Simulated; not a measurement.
# Na2Mn2O4, PBE +U with spin-orbit coupling: a self-consistent calculation at fixed positions

Program: an electronic-structure code (development build), plane waves with its own PAW datasets. The cell is a known structure type with other elements put in, at an estimated volume. It was generated, and needn't be a real material.

## Input

Lengths are in Å, energies in eV and positions fractional. Keys for the starting density, mixing and convergence are left out.

```yaml
crystal:
  lattice:
    - [1.414317, 0.816556, 5.220672]
    - [-1.414317, 2.449667, 0.0]
    - [1.414317, 4.082778, -5.220672]
  atoms:
    - { symbol: Na, position: [0.0, 0.0, 0.0] }
    - { symbol: Na, position: [0.5, 0.0, 0.5] }
    - { symbol: Mn, position: [0.0, 0.5, 0.5], spin: 4.5, spin_axis: [-0.86978, -0.29352, -0.39664] }
    - { symbol: Mn, position: [0.5, 0.5, 0.0], spin: 4.5, spin_axis: [-0.86978, -0.29352, -0.39664] }
    - { symbol: O, position: [0.456, 0.228, 0.772] }
    - { symbol: O, position: [0.956, 0.228, 0.272] }
    - { symbol: O, position: [0.044, 0.772, 0.728] }
    - { symbol: O, position: [0.544, 0.772, 0.228] }
kpoints:
  mp_grid: { grid: [4, 7, 4], shift: [0.0, 0.0, 0.5] }
magnetization:
  noncollinear: true
  spin_orbit: true
scf:
  occupations: { method: cold, width: 0.041 }
hamiltonian:
  pseudopotentials: { kind: paw_fr }
  xc: pbe
  hubbard:
    projectors: all-electron-ortho-atomic
    sites: [{ species: Mn, l: d, u_eff: 2.34 }]
basis:
  ecutwfc: 420
```

## Result

- Free energy: -13039.6480 eV per cell, -1629.9560 eV per atom (its zero depends on the PAW datasets)
- Energy extrapolated to zero smearing: -13039.6480 eV per cell
- Valence electrons: 72
- k-points at the start of the run: 112 (the crystal's symmetry wasn't imposed)
- Spin: spinor wavefunctions
- Total spin moment of the cell: about (-2.1, 3.4, -0.1) μB

Electrons near each atom are the smooth valence density's integral over a sphere (radii in Å: Na 1.40, Mn 1.40, O 0.95). The spheres may overlap, only waves up to 11 Å⁻¹ are summed, and the values aren't ionic charges. The spin moments are the program's own, under a smooth weight round each atom that overlaps its neighbours', so an atom can show some of a neighbour's spin and they needn't add up to the total.

| Atom | Electrons | Spin moment (x, y, z), μB |
|---|---|---|
| Na 1 | 8.65 | 0.00, 0.00, 0.00 |
| Na 2 | 8.64 | 0.00, 0.01, 0.00 |
| Mn 3 | 16.22 | -0.97, 1.55, -0.04 |
| Mn 4 | 16.23 | -0.96, 1.52, -0.04 |
| O 5 | 5.85 | -0.19, 0.31, -0.01 |
| O 6 | 5.85 | -0.17, 0.27, -0.01 |
| O 7 | 5.85 | -0.17, 0.27, -0.01 |
| O 8 | 5.85 | -0.19, 0.31, -0.01 |

Eigenvalues of the Hubbard occupation matrices (spin and orbital together):

- Mn 3 3d: 0.10 0.12 0.27 0.28 0.34 0.35 0.94 0.99 0.99 0.99
- Mn 4 3d: 0.12 0.13 0.26 0.28 0.34 0.34 0.95 0.99 0.99 0.99

Long-wave Fourier components of the smooth valence density, as the integral over the cell of the density times exp(-iG·r), in electrons:

| h k l | d, Å | Re | Im |
|---|---|---|---|
| 1 0 -1 | 5.221 | -19.0 | 0.00 |
| 1 0 0 | 4.153 | 0.05 | 0.00 |
| 0 1 1 | 2.829 | -0.05 | 0.00 |
| 2 0 -1 | 2.639 | 0.05 | 0.00 |
| 2 0 -2 | 2.610 | 20.1 | 0.00 |
| 1 1 0 | 2.487 | 0.06 | 0.00 |
| 1 -1 -2 | 2.487 | 0.06 | 0.00 |
| 1 0 1 | 2.420 | -3.74 | 0.00 |
| 0 1 0 | 2.420 | -3.80 | 0.00 |
| 0 1 2 | 2.420 | -3.80 | 0.00 |
| 1 -1 -1 | 2.338 | 15.1 | 0.00 |
| 0 0 2 | 2.338 | 15.0 | 0.00 |
| 1 1 1 | 2.338 | 15.0 | 0.00 |
| 2 0 0 | 2.077 | 37.5 | 0.00 |

This state isn't known to be the ground state.
